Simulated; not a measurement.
# CB2CaNi2, r2SCAN with spin-orbit coupling: a self-consistent calculation at fixed positions

Program: an electronic-structure code (development build), plane waves with its own PAW datasets. The cell is a known structure type with other elements put in, then strained and with its atoms displaced. It was generated, and needn't be a real material.

## Input

Lengths are in Å, energies in eV and positions fractional. Keys for the starting density, mixing and convergence are left out.

```yaml
crystal:
  lattice:
    - [-0.002418, 3.579328, -0.001381]
    - [3.571443, -0.002418, 0.007204]
    - [1.773904, 1.790489, -5.216705]
  atoms:
    - { symbol: C, position: [0.004443, 0.001411, 0.006057] }
    - { symbol: B, position: [0.128289, 0.117165, 0.712038] }
    - { symbol: B, position: [0.839217, 0.851476, 0.272773] }
    - { symbol: Ca, position: [0.503671, 0.518563, 0.986475] }
    - { symbol: Ni, position: [0.803354, 0.27019, 0.496324], spin: 2, spin_axis: [-0.00068, 1.0, -0.00039] }
    - { symbol: Ni, position: [0.248171, 0.733778, 0.486484], spin: 2, spin_axis: [-0.00068, 1.0, -0.00039] }
kpoints:
  mp_grid: { grid: [5, 5, 4], shift: [0.5, 0.5, 0.5] }
magnetization:
  noncollinear: true
  spin_orbit: true
scf:
  occupations: { method: methfessel_paxton, width: 0.0196 }
hamiltonian:
  pseudopotentials: { kind: paw_fr }
  xc: r2scan
basis:
  ecutwfc: 500
```

## Result

- Free energy: -14075.0867 eV per cell, -2345.8478 eV per atom (its zero depends on the PAW datasets)
- Energy extrapolated to zero smearing: -14075.0867 eV per cell
- Valence electrons: 56
- k-points at the start of the run: 100
- Spin: spinor wavefunctions, with every site's spin moment under 0.01 μB

Electrons near each atom are the smooth valence density's integral over a sphere (radii in Å: C 1.06, B 1.15, Ca 1.40, Ni 1.38). The spheres may overlap, only waves up to 11 Å⁻¹ are summed, and the values aren't ionic charges.

| Atom | Electrons |
|---|---|
| C 1 | 4.26 |
| B 2 | 3.27 |
| B 3 | 3.51 |
| Ca 4 | 8.65 |
| Ni 5 | 18.13 |
| Ni 6 | 18.09 |

Long-wave Fourier components of the smooth valence density, as its integral over the cell times exp(-iG·r), in electrons:

| h k l | d, Å | Re | Im |
|---|---|---|---|
| 0 0 1 | 5.220 | -22.0 | -1.26 |
| 1 0 1 | 3.387 | -7.17 | 0.39 |
| 1 0 0 | 3.385 | 3.45 | -0.51 |
| 0 1 0 | 3.383 | -4.54 | 0.98 |
| 0 1 1 | 3.375 | 2.65 | 0.52 |
| 0 0 2 | 2.610 | 30.2 | 3.14 |
| 1 -1 0 | 2.530 | -15.7 | 4.14 |
| 1 1 1 | 2.526 | -14.7 | 2.98 |
| 0 1 -1 | 2.497 | -2.30 | 0.82 |
| 1 0 2 | 2.496 | 1.37 | -1.62 |
| 1 0 -1 | 2.494 | -7.89 | 1.21 |
| 0 1 2 | 2.487 | -8.77 | -1.22 |
| 1 -1 1 | 2.280 | 28.6 | -1.62 |
| 1 1 0 | 2.276 | 27.4 | -4.54 |

This state isn't known to be the ground state.
